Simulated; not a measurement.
# Rb4Si4H8, r2SCAN: a self-consistent calculation at fixed positions

Program: an electronic-structure code (development build), plane waves with its own PAW datasets. The cell is a known structure type with other elements put in, at an estimated volume, with no exact symmetry. It was generated, and needn't be a real material.

## Input

Lengths are in Å, energies in eV and positions fractional. Keys for the starting density, mixing and convergence are left out.

```yaml
crystal:
  lattice:
    - [7.28606572, -0.00116916, -0.00683326]
    - [-0.00070289, 4.33568876, -0.00277364]
    - [-0.00875124, -0.00590472, 9.23894311]
  atoms:
    - { symbol: Rb, position: [0.386369, 0.261795, 0.167496] }
    - { symbol: Rb, position: [0.105551, 0.73047, 0.673548] }
    - { symbol: Rb, position: [0.89013, 0.247851, 0.324563] }
    - { symbol: Rb, position: [0.611239, 0.762715, 0.833105] }
    - { symbol: Si, position: [0.438947, 0.25772, 0.526024] }
    - { symbol: Si, position: [0.056415, 0.754206, 0.033258] }
    - { symbol: Si, position: [0.930995, 0.247422, 0.958566] }
    - { symbol: Si, position: [0.569395, 0.75163, 0.474999] }
    - { symbol: H, position: [0.207848, 0.246718, 0.488394] }
    - { symbol: H, position: [0.281694, 0.762239, 0.983346] }
    - { symbol: H, position: [0.708976, 0.224702, 0.022883] }
    - { symbol: H, position: [0.781266, 0.751563, 0.520972] }
    - { symbol: H, position: [0.116066, 0.753538, 0.201205] }
    - { symbol: H, position: [0.401762, 0.239577, 0.694545] }
    - { symbol: H, position: [0.601226, 0.7551, 0.295503] }
    - { symbol: H, position: [0.908743, 0.24739, 0.780668] }
kpoints:
  mp_grid: { grid: [3, 4, 2], shift: [0.5, 0.5, 0.5] }
magnetization:
  spin_polarized: false
scf:
  occupations: { method: fermi_dirac }
  lower_state_search: "off"
hamiltonian:
  pseudopotentials: { kind: paw }
  xc: r2scan
basis:
  ecutwfc: 500
```

## Result

- Free energy: -15794.1065 eV per cell, -987.1317 eV per atom (its zero depends on the PAW datasets)
- Energy extrapolated to zero smearing: -15793.9668 eV per cell
- Valence electrons: 60
- k-points at the start of the run: 12
- Spin: not polarised

Electrons near each atom are the smooth valence density's integral over a sphere (radii in Å: Rb 1.40, Si 1.40, H 0.66). The spheres may overlap, only waves up to 11 Å⁻¹ are summed, and the values aren't ionic charges.

| Atom | Electrons |
|---|---|
| Rb 1 | 7.49 |
| Rb 2 | 7.49 |
| Rb 3 | 7.49 |
| Rb 4 | 7.50 |
| Si 5 | 3.54 |
| Si 6 | 3.49 |
| Si 7 | 3.45 |
| Si 8 | 3.56 |
| H 9 | 0.65 |
| H 10 | 0.66 |
| H 11 | 0.64 |
| H 12 | 0.68 |
| H 13 | 0.68 |
| H 14 | 0.70 |
| H 15 | 0.66 |
| H 16 | 0.66 |

Long-wave Fourier components of the smooth valence density, as its integral over the cell times exp(-iG·r), in electrons:

| h k l | d, Å | Re | Im |
|---|---|---|---|
| 0 0 1 | 9.239 | 0.41 | 0.16 |
| 1 0 0 | 7.286 | 0.31 | 0.38 |
| 1 0 -1 | 5.726 | 0.46 | -0.34 |
| 1 0 1 | 5.716 | -0.02 | 0.20 |
| 0 0 2 | 4.620 | -4.09 | -0.38 |
| 0 1 0 | 4.336 | -0.24 | -0.06 |
| 0 1 -1 | 3.927 | 15.6 | 0.17 |
| 0 1 1 | 3.923 | -14.4 | 0.29 |
| 1 0 -2 | 3.905 | 12.0 | 0.09 |
| 1 0 2 | 3.898 | -14.0 | 0.00 |
| 1 -1 0 | 3.726 | -0.12 | 1.06 |
| 1 1 0 | 3.725 | -0.73 | 1.01 |
| 2 0 0 | 3.643 | 6.65 | -0.12 |
| 1 1 -1 | 3.458 | 0.16 | 1.24 |

This state isn't known to be the ground state.
